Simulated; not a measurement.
# O2Zn2F2Ca2, Hartree-Fock: a self-consistent calculation at fixed positions

Program: an electronic-structure code (development build), plane waves with its own PAW datasets. The cell is a known structure type with other elements put in, at an estimated volume. It was generated, and needn't be a real material.

## Input

Lengths are in Å, energies in eV and positions fractional. Keys for the starting density, mixing and convergence are left out.

```yaml
crystal:
  lattice:
    - [2.466082, 2.466082, 0.0]
    - [2.466082, -2.466082, 0.0]
    - [0.0, 0.0, -12.505244]
  atoms:
    - { symbol: O, position: [0.25, 0.25, 0.0] }
    - { symbol: O, position: [0.75, 0.75, 0.0] }
    - { symbol: Zn, position: [0.25, 0.75, 0.9051] }
    - { symbol: Zn, position: [0.75, 0.25, 0.0949] }
    - { symbol: F, position: [0.25, 0.25, 0.5] }
    - { symbol: F, position: [0.75, 0.75, 0.5] }
    - { symbol: Ca, position: [0.25, 0.75, 0.5994] }
    - { symbol: Ca, position: [0.75, 0.25, 0.4006] }
kpoints:
  mp_grid: { grid: [3, 3, 1], shift: [0, 0, 0] }
magnetization:
  spin_polarized: false
scf:
  occupations: { method: fermi_dirac }
hamiltonian:
  pseudopotentials: { kind: paw }
  xc: hf
basis:
  ecutwfc: 420
```

## Result

The hybrid ran on the mesh above. Its free energy and density were then corrected to a 5×5×2 mesh, by adding the change that a PBE run showed between the two meshes.

- Free energy: -12875.3358 eV per cell, -1609.4170 eV per atom (its zero depends on the PAW datasets)
- Valence electrons: 70
- k-points at the start of the run: 3
- Spin: not polarised

Electrons near each atom are the smooth valence density's integral over a sphere (radii in Å: O 0.95, Zn 1.40, F 0.96, Ca 1.40). The spheres may overlap, only waves up to 11 Å⁻¹ are summed, and the values aren't ionic charges.

| Atom | Electrons |
|---|---|
| O 1 | 5.74 |
| O 2 | 5.74 |
| Zn 3 | 11.07 |
| Zn 4 | 11.07 |
| F 5 | 6.97 |
| F 6 | 6.97 |
| Ca 7 | 8.66 |
| Ca 8 | 8.66 |

Long-wave Fourier components of the smooth valence density, as its integral over the cell times exp(-iG·r), in electrons:

| h k l | d, Å | Re | Im |
|---|---|---|---|
| 0 0 1 | 12.505 | 2.30 | 0.00 |
| 0 0 2 | 6.253 | 38.4 | 0.00 |
| 0 0 3 | 4.168 | -1.45 | 0.00 |
| 0 1 1 | 3.359 | -16.8 | 0.00 |
| 0 1 -1 | 3.359 | 16.8 | 0.00 |
| 1 0 1 | 3.359 | 16.8 | 0.00 |
| 1 0 -1 | 3.359 | -16.8 | 0.00 |
| 0 0 4 | 3.126 | -0.68 | 0.00 |
| 0 1 2 | 3.046 | -5.01 | 0.00 |
| 0 1 -2 | 3.046 | 5.01 | 0.00 |
| 1 0 2 | 3.046 | 5.01 | 0.00 |
| 1 0 -2 | 3.046 | -5.01 | 0.00 |
| 0 1 3 | 2.675 | -25.3 | 0.00 |
| 0 1 -3 | 2.675 | 25.3 | 0.00 |

This state isn't known to be the ground state.
